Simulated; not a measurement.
# V2InO8Cs, a composed functional: a self-consistent calculation at fixed positions

Program: an electronic-structure code (development build), plane waves with its own PAW datasets. The cell is a known structure type with other elements put in, at an estimated volume. It was generated, and needn't be a real material.

## Input

Lengths are in Å, energies in eV and positions fractional. Keys for the starting density, mixing and convergence are left out.

```yaml
crystal:
  lattice:
    - [5.77909978, 0.0, 0.0]
    - [-2.88954939, 5.00484709, 0.0]
    - [0.0, 0.0, 7.57333312]
  atoms:
    - { symbol: V, position: [0.3333, 0.6667, 0.24013] }
    - { symbol: V, position: [0.6667, 0.3333, 0.75987] }
    - { symbol: In, position: [0.0, 0.0, 0.0] }
    - { symbol: O, position: [0.3333, 0.6667, 0.4935] }
    - { symbol: O, position: [0.6667, 0.3333, 0.5065] }
    - { symbol: Cs, position: [0.0, 0.0, 0.5] }
    - { symbol: O, position: [0.151, 0.302, 0.1738] }
    - { symbol: O, position: [0.698, 0.849, 0.1738] }
    - { symbol: O, position: [0.151, 0.849, 0.1738] }
    - { symbol: O, position: [0.302, 0.151, 0.8262] }
    - { symbol: O, position: [0.849, 0.698, 0.8262] }
    - { symbol: O, position: [0.849, 0.151, 0.8262] }
kpoints:
  mp_grid: { grid: [4, 4, 3], shift: [0.0, 0.0, 0.0] }
magnetization:
  spin_polarized: false
scf:
  occupations: { method: cold, width: 0.03 }
  lower_state_search: "off"
hamiltonian:
  pseudopotentials: { kind: paw }
  xc: { exchange: rpbe, correlation: lyp }
basis:
  ecutwfc: 420
```

## Result

- Free energy: -21671.8697 eV per cell, -1805.9891 eV per atom (its zero depends on the PAW datasets)
- Energy extrapolated to zero smearing: -21671.8698 eV per cell
- Valence electrons: 96
- k-points at the start of the run: 17
- Spin: not polarised

Electrons near each atom are the smooth valence density's integral over a sphere (radii in Å: V 1.40, In 1.40, O 0.95, Cs 1.40). The spheres may overlap, only waves up to 11 Å⁻¹ are summed, and the values aren't ionic charges.

| Atom | Electrons |
|---|---|
| V 1 | 12.76 |
| V 2 | 12.76 |
| In 3 | 12.28 |
| O 4 | 5.39 |
| O 5 | 5.39 |
| Cs 6 | 6.74 |
| O 7 | 5.61 |
| O 8 | 5.61 |
| O 9 | 5.61 |
| O 10 | 5.61 |
| O 11 | 5.61 |
| O 12 | 5.61 |

Long-wave Fourier components of the smooth valence density, as its integral over the cell times exp(-iG·r), in electrons:

| h k l | d, Å | Re | Im |
|---|---|---|---|
| 0 0 1 | 7.573 | 9.99 | 0.00 |
| 0 1 0 | 5.005 | 9.29 | 0.00 |
| 1 0 0 | 5.005 | 9.29 | 0.00 |
| 1 -1 0 | 5.005 | 9.28 | 0.00 |
| 0 1 1 | 4.176 | 36.5 | 0.00 |
| 0 1 -1 | 4.176 | -10.5 | 0.00 |
| 1 0 1 | 4.176 | -10.5 | 0.00 |
| 1 0 -1 | 4.176 | 36.5 | 0.00 |
| 1 -1 1 | 4.176 | 36.5 | 0.00 |
| 1 -1 -1 | 4.176 | -10.5 | 0.00 |
| 0 0 2 | 3.787 | -12.8 | 0.00 |
| 0 1 2 | 3.020 | 16.0 | 0.00 |
| 0 1 -2 | 3.020 | 3.86 | 0.00 |
| 1 0 2 | 3.020 | 3.86 | 0.00 |

This state isn't known to be the ground state.
